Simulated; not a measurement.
# Zn2Yb2Sn2, PBE: a self-consistent calculation at fixed positions

Program: an electronic-structure code (development build), plane waves with its own PAW datasets. The cell is a crystal's, with a point defect. It was generated, and needn't be a real material.

## Input

Lengths are in Å, energies in eV and positions fractional. Keys for the starting density, mixing and convergence are left out.

```yaml
crystal:
  lattice:
    - [2.286472, 4.026218, 0.020793]
    - [-2.302615, 4.035539, 0.018864]
    - [0.003102, 0.03682, 7.452451]
  atoms:
    - { symbol: Zn, position: [0.064266, 0.95039, 0.248321] }
    - { symbol: Yb, position: [0.961197, 0.022134, 0.749528] }
    - { symbol: Zn, position: [0.309195, 0.344571, 0.068863] }
    - { symbol: Yb, position: [0.641482, 0.705112, 0.574925] }
    - { symbol: Sn, position: [0.307082, 0.329642, 0.482839] }
    - { symbol: Sn, position: [0.691049, 0.629871, 0.977278] }
kpoints:
  mp_grid: { grid: [5, 5, 3], shift: [0.5, 0.5, 0.0] }
magnetization:
  spin_polarized: false
scf:
  occupations: { method: fermi_dirac, width: 0.1467 }
  lower_state_search: "off"
hamiltonian:
  pseudopotentials: { kind: paw }
  xc: pbe
basis:
  ecutwfc: 420
```

## Result

- Free energy: -46275.7599 eV per cell, -7712.6267 eV per atom (its zero depends on the PAW datasets)
- Energy extrapolated to zero smearing: -46275.5779 eV per cell
- Valence electrons: 100
- k-points at the start of the run: 38
- Spin: not polarised

Electrons near each atom are the smooth valence density's integral over a sphere (radii in Å: Zn 1.40, Yb 1.40, Sn 1.40). The spheres may overlap, only waves up to 11 Å⁻¹ are summed, and the values aren't ionic charges.

| Atom | Electrons |
|---|---|
| Zn 1 | 10.92 |
| Yb 2 | 22.17 |
| Zn 3 | 11.15 |
| Yb 4 | 22.43 |
| Sn 5 | 12.54 |
| Sn 6 | 12.38 |

Long-wave Fourier components of the smooth valence density, as the integral over the cell of the density times exp(-iG·r), in electrons:

| h k l | d, Å | Re | Im |
|---|---|---|---|
| 0 0 1 | 7.452 | -9.70 | 16.9 |
| 1 1 0 | 4.031 | 1.12 | -7.99 |
| 0 1 0 | 3.995 | 5.50 | 8.98 |
| 1 0 0 | 3.981 | 4.57 | 6.45 |
| 0 0 2 | 3.726 | 7.88 | -17.6 |
| 1 1 1 | 3.560 | 15.7 | 10.9 |
| 1 1 -1 | 3.531 | -2.58 | -1.68 |
| 0 1 1 | 3.527 | -9.60 | 1.09 |
| 1 0 1 | 3.520 | -13.0 | 2.13 |
| 0 1 -1 | 3.515 | 5.41 | -15.8 |
| 1 0 -1 | 3.503 | 26.9 | -8.01 |
| 1 1 2 | 2.750 | -44.1 | 3.40 |
| 0 1 2 | 2.731 | -29.8 | 7.36 |
| 1 0 2 | 2.728 | -31.5 | 9.97 |

This state isn't known to be the ground state.
